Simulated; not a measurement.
# O6Na4K2B2, PBE: a self-consistent calculation at fixed positions

Program: an electronic-structure code (development build), plane waves with its own PAW datasets. The cell is strained, with displaced atoms. It was generated, and needn't be a real material.

## Input

Lengths are in Å, energies in eV and positions fractional. Keys for the starting density, mixing and convergence are left out.

```yaml
crystal:
  lattice:
    - [6.196495, -0.008707, -0.041051]
    - [-0.008077, 5.591669, 0.068293]
    - [-0.03785, 0.067878, 5.5552]
  atoms:
    - { symbol: O, position: [0.235863, 0.730606, 0.020978] }
    - { symbol: O, position: [0.746813, 0.264942, 0.9519] }
    - { symbol: Na, position: [0.490029, 0.754526, 0.386296] }
    - { symbol: Na, position: [0.014618, 0.741678, 0.352457] }
    - { symbol: Na, position: [0.964997, 0.243619, 0.618164] }
    - { symbol: Na, position: [0.510598, 0.244698, 0.643513] }
    - { symbol: O, position: [0.265864, 0.990019, 0.627865] }
    - { symbol: O, position: [0.255284, 0.515704, 0.656272] }
    - { symbol: O, position: [0.748912, 0.045114, 0.340039] }
    - { symbol: O, position: [0.728945, 0.45592, 0.351217] }
    - { symbol: K, position: [0.742001, 0.720618, 0.919909] }
    - { symbol: K, position: [0.255063, 0.268087, 0.087541] }
    - { symbol: B, position: [0.240294, 0.761184, 0.802503] }
    - { symbol: B, position: [0.754314, 0.246874, 0.206844] }
kpoints:
  mp_grid: { grid: [3, 3, 3], shift: [0.0, 0.5, 0.0] }
magnetization:
  spin_polarized: false
scf:
  occupations: { method: cold, width: 0.0468 }
  lower_state_search: "off"
hamiltonian:
  pseudopotentials: { kind: paw }
  xc: pbe
basis:
  ecutwfc: 420
```

## Result

- Free energy: -12748.3520 eV per cell, -910.5966 eV per atom (its zero depends on the PAW datasets)
- Energy extrapolated to zero smearing: -12748.3520 eV per cell
- Valence electrons: 96
- k-points at the start of the run: 14
- Spin: not polarised

Electrons near each atom are the smooth valence density's integral over a sphere (radii in Å: O 0.95, Na 1.40, K 1.40, B 1.15). The spheres may overlap, only waves up to 11 Å⁻¹ are summed, and the values aren't ionic charges.

| Atom | Electrons |
|---|---|
| O 1 | 5.98 |
| O 2 | 5.81 |
| Na 3 | 8.47 |
| Na 4 | 8.40 |
| Na 5 | 8.50 |
| Na 6 | 8.67 |
| O 7 | 5.68 |
| O 8 | 5.67 |
| O 9 | 5.89 |
| O 10 | 5.80 |
| K 11 | 7.87 |
| K 12 | 7.86 |
| B 13 | 4.77 |
| B 14 | 5.18 |

Long-wave Fourier components of the smooth valence density, as its integral over the cell times exp(-iG·r), in electrons:

| h k l | d, Å | Re | Im |
|---|---|---|---|
| 1 0 0 | 6.196 | -1.82 | 1.06 |
| 0 1 0 | 5.590 | -2.86 | -2.45 |
| 0 0 1 | 5.554 | -10.4 | 0.18 |
| 1 0 -1 | 4.163 | -8.21 | 1.86 |
| 1 -1 0 | 4.156 | -8.85 | -1.05 |
| 1 1 0 | 4.145 | 8.43 | 0.58 |
| 1 0 1 | 4.108 | 10.8 | -2.13 |
| 0 1 1 | 3.989 | 8.11 | 1.07 |
| 0 1 -1 | 3.893 | -14.8 | 1.85 |
| 1 -1 -1 | 3.372 | 3.31 | -1.22 |
| 1 1 1 | 3.337 | -1.90 | 2.59 |
| 1 1 -1 | 3.308 | -4.32 | 2.98 |
| 1 -1 1 | 3.285 | 3.81 | -1.85 |
| 2 0 0 | 3.098 | -14.6 | 0.24 |

This state isn't known to be the ground state.
